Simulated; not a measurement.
# Pd4As4Se4S, PBE: a self-consistent calculation at fixed positions

Program: an electronic-structure code (development build), plane waves with its own PAW datasets. The cell is a crystal's, with a point defect. It was generated, and needn't be a real material.

## Input

Lengths are in Å, energies in eV and positions fractional. Keys for the starting density, mixing and convergence are left out.

```yaml
crystal:
  lattice:
    - [6.144466, 0.032197, 0.006185]
    - [0.032197, 6.164214, -0.039533]
    - [0.006185, -0.039533, 6.081938]
  atoms:
    - { symbol: Pd, position: [0.987103, 0.998807, 0.021109] }
    - { symbol: Pd, position: [0.504713, 0.997179, 0.490769] }
    - { symbol: Pd, position: [0.475551, 0.489919, 0.006186] }
    - { symbol: Pd, position: [0.007283, 0.484348, 0.516794] }
    - { symbol: As, position: [0.609212, 0.617269, 0.620329] }
    - { symbol: As, position: [0.899604, 0.377137, 0.121629] }
    - { symbol: As, position: [0.123589, 0.888368, 0.389105] }
    - { symbol: As, position: [0.391451, 0.108529, 0.877514] }
    - { symbol: Se, position: [0.373136, 0.373108, 0.378026] }
    - { symbol: Se, position: [0.118286, 0.609143, 0.885254] }
    - { symbol: Se, position: [0.879122, 0.124105, 0.621556] }
    - { symbol: Se, position: [0.628281, 0.881077, 0.124118] }
    - { symbol: S, position: [0.798054, 0.681214, 0.881915] }
kpoints:
  mp_grid: { grid: [3, 3, 3], shift: [0.0, 0.5, 0.0] }
magnetization:
  spin_polarized: false
scf:
  occupations: { method: fermi_dirac }
  lower_state_search: "off"
hamiltonian:
  pseudopotentials: { kind: paw }
  xc: pbe
basis:
  ecutwfc: 420
```

## Result

- Free energy: -70091.0300 eV per cell, -5391.6177 eV per atom (its zero depends on the PAW datasets)
- Energy extrapolated to zero smearing: -70090.9329 eV per cell
- Valence electrons: 202
- k-points at the start of the run: 14
- Spin: not polarised

Electrons near each atom are the smooth valence density's integral over a sphere (radii in Å: Pd 1.40, As 1.40, Se 1.40, S 1.32). The spheres may overlap, only waves up to 11 Å⁻¹ are summed, and the values aren't ionic charges.

| Atom | Electrons |
|---|---|
| Pd 1 | 17.61 |
| Pd 2 | 17.52 |
| Pd 3 | 17.56 |
| Pd 4 | 17.52 |
| As 5 | 14.49 |
| As 6 | 14.09 |
| As 7 | 13.99 |
| As 8 | 13.96 |
| Se 9 | 15.14 |
| Se 10 | 15.63 |
| Se 11 | 15.10 |
| Se 12 | 15.41 |
| S 13 | 6.43 |

Long-wave Fourier components of the smooth valence density, as its integral over the cell times exp(-iG·r), in electrons:

| h k l | d, Å | Re | Im |
|---|---|---|---|
| 0 1 0 | 6.164 | -1.20 | 0.49 |
| 1 0 0 | 6.144 | 2.16 | 1.99 |
| 0 0 1 | 6.082 | 2.95 | 1.26 |
| 1 1 0 | 4.374 | -6.69 | 4.89 |
| 0 1 -1 | 4.357 | 0.35 | 10.3 |
| 1 -1 0 | 4.329 | 2.02 | 7.66 |
| 1 0 1 | 4.327 | -1.19 | 4.83 |
| 1 0 -1 | 4.318 | 5.08 | 0.79 |
| 0 1 1 | 4.301 | -5.09 | 0.31 |
| 1 1 -1 | 3.564 | 11.1 | 7.51 |
| 1 -1 1 | 3.544 | 19.5 | -4.25 |
| 1 1 1 | 3.538 | 13.5 | 4.19 |
| 1 -1 -1 | 3.509 | 14.9 | 3.87 |
| 0 2 0 | 3.082 | 53.4 | 2.66 |

This state isn't known to be the ground state.
